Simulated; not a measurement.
# HfNiGe, a composed functional: a self-consistent calculation at fixed positions

Program: an electronic-structure code (development build), plane waves with its own PAW datasets. The cell is a known structure type with other elements put in, at an estimated volume. It was generated, and needn't be a real material.

## Input

Lengths are in Å, energies in eV and positions fractional. Keys for the starting density, mixing and convergence are left out.

```yaml
crystal:
  lattice:
    - [0.0, 2.859651, 2.859651]
    - [2.859651, 0.0, 2.859651]
    - [2.859651, 2.859651, 0.0]
  atoms:
    - { symbol: Hf, position: [0.0, 0.0, 0.0], spin: 0.0 }
    - { symbol: Ni, position: [0.5, 0.5, 0.5], spin: 2.0 }
    - { symbol: Ge, position: [0.25, 0.25, 0.25], spin: 0.0 }
kpoints:
  mp_grid: { grid: [3, 3, 3], shift: [0, 0, 0] }
magnetization:
  spin_polarized: true
scf:
  occupations: { method: fermi_dirac }
  lower_state_search: full
hamiltonian:
  pseudopotentials: { kind: paw }
  xc: { exchange: pbe, correlation: pbe, exx: { coeff: 0.193 } }
basis:
  ecutwfc: 420
```

## Result

The hybrid ran on the mesh above. Its free energy and density were then corrected to a 5×5×5 mesh, by adding the change that a PBE run showed between the two meshes.

- Free energy: -25854.0482 eV per cell, -8618.0161 eV per atom (its zero depends on the PAW datasets)
- Valence electrons: 58
- Spin: collinear
- Total spin moment of the cell: about 0.2 μB

Electrons near each atom are the smooth valence density's integral over a sphere (radii in Å: Hf 1.40, Ni 1.38, Ge 1.40). The spheres may overlap, only waves up to 11 Å⁻¹ are summed, and the values aren't ionic charges. The spin moments are the program's own, from other spheres that don't overlap.

| Atom | Electrons | Spin moment, μB |
|---|---|---|
| Hf 1 | 24.13 | 0.02 |
| Ni 2 | 17.96 | 0.20 |
| Ge 3 | 13.84 | 0.01 |

Long-wave Fourier components of the smooth valence density, as the integral over the cell of the density times exp(-iG·r), in electrons:

| h k l | d, Å | Re | Im |
|---|---|---|---|
| 0 0 1 | 3.302 | 4.11 | -10.2 |
| 0 1 0 | 3.302 | 4.11 | -10.2 |
| 1 0 0 | 3.302 | 4.11 | -10.2 |
| 1 1 1 | 3.302 | 4.11 | 10.2 |
| 0 1 1 | 2.860 | 20.7 | 0.00 |
| 1 0 1 | 2.860 | 20.7 | 0.00 |
| 1 1 0 | 2.860 | 20.7 | 0.00 |
| 1 2 1 | 2.022 | 30.2 | 0.00 |
| 2 1 1 | 2.022 | 30.2 | 0.00 |
| 0 1 -1 | 2.022 | 30.2 | 0.00 |
| 1 0 -1 | 2.022 | 30.2 | 0.00 |
| 1 1 2 | 2.022 | 30.2 | 0.00 |
| 1 -1 0 | 2.022 | 30.2 | 0.00 |
| 0 1 2 | 1.724 | 0.85 | 6.35 |

This state isn't known to be the ground state. The atoms' spin moments are those before the correction to the finer mesh.
